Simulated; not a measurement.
# Y2Fe4, r2SCAN +U: a self-consistent calculation at fixed positions

Program: an electronic-structure code (development build), plane waves with its own PAW datasets. The cell is a known structure type with other elements put in, at an estimated volume. It was generated, and needn't be a real material.

## Input

Lengths are in Å, energies in eV and positions fractional. Keys for the starting density, mixing and convergence are left out.

```yaml
crystal:
  lattice:
    - [0.0, 3.691141, 3.691141]
    - [3.691141, 0.0, 3.691141]
    - [3.691141, 3.691141, 0.0]
  atoms:
    - { symbol: "Y", position: [0.0, 0.0, 0.0] }
    - { symbol: "Y", position: [0.25, 0.25, 0.25] }
    - { symbol: Fe, position: [0.625, 0.625, 0.625] }
    - { symbol: Fe, position: [0.125, 0.625, 0.625] }
    - { symbol: Fe, position: [0.625, 0.625, 0.125] }
    - { symbol: Fe, position: [0.625, 0.125, 0.625] }
kpoints:
  mp_grid: { grid: [4, 4, 4], shift: [0.0, 0.0, 0.0] }
magnetization:
  spin_polarized: false
scf:
  occupations: { method: fermi_dirac }
  lower_state_search: "off"
hamiltonian:
  pseudopotentials: { kind: paw }
  xc: r2scan
  hubbard: { projectors: atomic, sites: [{ species: Fe, l: d, u_eff: 4.31 }] }
basis:
  ecutwfc: 500
```

## Result

- Free energy: -25644.9171 eV per cell, -4274.1529 eV per atom (its zero depends on the PAW datasets)
- Energy extrapolated to zero smearing: -25644.8320 eV per cell
- Valence electrons: 86
- k-points at the start of the run: 8
- Spin: not polarised

Electrons near each atom are the smooth valence density's integral over a sphere (radii in Å: Y 1.40, Fe 1.40). The spheres may overlap, only waves up to 11 Å⁻¹ are summed, and the values aren't ionic charges.

| Atom | Electrons |
|---|---|
| Y 1 | 8.97 |
| Y 2 | 8.97 |
| Fe 3 | 15.69 |
| Fe 4 | 15.69 |
| Fe 5 | 15.69 |
| Fe 6 | 15.69 |

Eigenvalues of the Hubbard occupation matrices (for one spin):

- Fe 3 3d: 0.43 0.43 0.92 0.92 0.94
- Fe 4 3d: 0.43 0.43 0.92 0.92 0.94
- Fe 5 3d: 0.43 0.43 0.92 0.92 0.94
- Fe 6 3d: 0.43 0.43 0.92 0.92 0.94

Long-wave Fourier components of the smooth valence density, as its integral over the cell times exp(-iG·r), in electrons:

| h k l | d, Å | Re | Im |
|---|---|---|---|
| 0 0 1 | 4.262 | -11.8 | 11.8 |
| 0 1 0 | 4.262 | -11.8 | 11.8 |
| 1 0 0 | 4.262 | -11.8 | 11.8 |
| 1 1 1 | 4.262 | -11.8 | -11.8 |
| 0 1 -1 | 2.610 | 8.69 | 0.00 |
| 1 0 -1 | 2.610 | 8.69 | 0.00 |
| 1 1 2 | 2.610 | 8.69 | 0.00 |
| 1 2 1 | 2.610 | 8.69 | 0.00 |
| 1 -1 0 | 2.610 | 8.69 | 0.00 |
| 2 1 1 | 2.610 | 8.69 | 0.00 |
| 0 1 2 | 2.226 | 16.6 | 16.6 |
| 0 2 1 | 2.226 | 16.6 | 16.6 |
| 1 0 2 | 2.226 | 16.6 | 16.6 |
| 1 1 -1 | 2.226 | 16.6 | -16.6 |

A later search on this cell and these settings reached a state 31 meV per atom lower, so the state above isn't the ground state.
